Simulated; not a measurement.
# Rb4Se6Ge2, PBE: a self-consistent calculation at fixed positions

Program: an electronic-structure code (development build), plane waves with its own PAW datasets. The cell matches entry 8104146 of the Crystallography Open Database, at 1.010 times its volume per atom.

## Input

Lengths are in Å, energies in eV and positions fractional. Keys for the starting density, mixing and convergence are left out.

```yaml
crystal:
  lattice:
    - [0.0, 7.15709, 0.0]
    - [6.965946, -3.578545, 0.0]
    - [-1.304822, 3.578545, -8.264768]
  atoms:
    - { symbol: Rb, position: [0.8099, 0.4377, 0.8179] }
    - { symbol: Rb, position: [0.1901, 0.5623, 0.1821] }
    - { symbol: Se, position: [0.1117, 0.8156, 0.5922] }
    - { symbol: Se, position: [0.8883, 0.1844, 0.4078] }
    - { symbol: Ge, position: [0.1197, 0.054, 0.8146] }
    - { symbol: Ge, position: [0.8803, 0.946, 0.1854] }
    - { symbol: Se, position: [0.2864, 0.0, 0.0] }
    - { symbol: Se, position: [0.7136, 0.0, 0.0] }
    - { symbol: Rb, position: [0.586, 0.8029, 0.6309] }
    - { symbol: Rb, position: [0.414, 0.1971, 0.3691] }
    - { symbol: Se, position: [0.2984, 0.372, 0.7752] }
    - { symbol: Se, position: [0.7016, 0.628, 0.2248] }
kpoints:
  mp_grid: { grid: [3, 3, 2], shift: [0.5, 0.5, 0.5] }
magnetization:
  spin_polarized: false
scf:
  occupations: { method: fermi_dirac }
  lower_state_search: "off"
hamiltonian:
  pseudopotentials: { kind: paw }
  xc: pbe
basis:
  ecutwfc: 420
```

## Result

- Free energy: -54483.9380 eV per cell, -4540.3282 eV per atom (its zero depends on the PAW datasets)
- Energy extrapolated to zero smearing: -54483.9365 eV per cell
- Valence electrons: 160
- k-points at the start of the run: 9
- Spin: not polarised

Electrons near each atom are the smooth valence density's integral over a sphere (radii in Å: Rb 1.40, Se 1.40, Ge 1.40). The spheres may overlap, only waves up to 11 Å⁻¹ are summed, and the values aren't ionic charges.

| Atom | Electrons |
|---|---|
| Rb 1 | 7.45 |
| Rb 2 | 7.45 |
| Se 3 | 15.05 |
| Se 4 | 15.05 |
| Ge 5 | 12.99 |
| Ge 6 | 12.99 |
| Se 7 | 14.93 |
| Se 8 | 14.93 |
| Rb 9 | 7.45 |
| Rb 10 | 7.45 |
| Se 11 | 15.07 |
| Se 12 | 15.07 |

Long-wave Fourier components of the smooth valence density, as its integral over the cell times exp(-iG·r), in electrons:

| h k l | d, Å | Re | Im |
|---|---|---|---|
| 0 0 1 | 8.265 | 15.8 | 0.00 |
| 0 1 0 | 6.881 | 35.9 | 0.00 |
| 1 0 0 | 6.075 | 18.1 | 0.00 |
| 1 -1 1 | 6.075 | 18.1 | 0.00 |
| 1 0 1 | 5.790 | 26.8 | 0.00 |
| 1 -1 0 | 5.790 | 26.8 | 0.00 |
| 0 1 -1 | 5.747 | 7.75 | 0.00 |
| 0 1 1 | 4.924 | 24.4 | 0.00 |
| 1 0 -1 | 4.318 | -42.7 | 0.00 |
| 1 -1 2 | 4.318 | -42.7 | 0.00 |
| 0 0 2 | 4.132 | -11.9 | 0.00 |
| 1 0 2 | 4.021 | -2.58 | 0.00 |
| 1 -1 -1 | 4.021 | -2.58 | 0.00 |
| 1 1 0 | 3.875 | 6.52 | 0.00 |

This state isn't known to be the ground state.
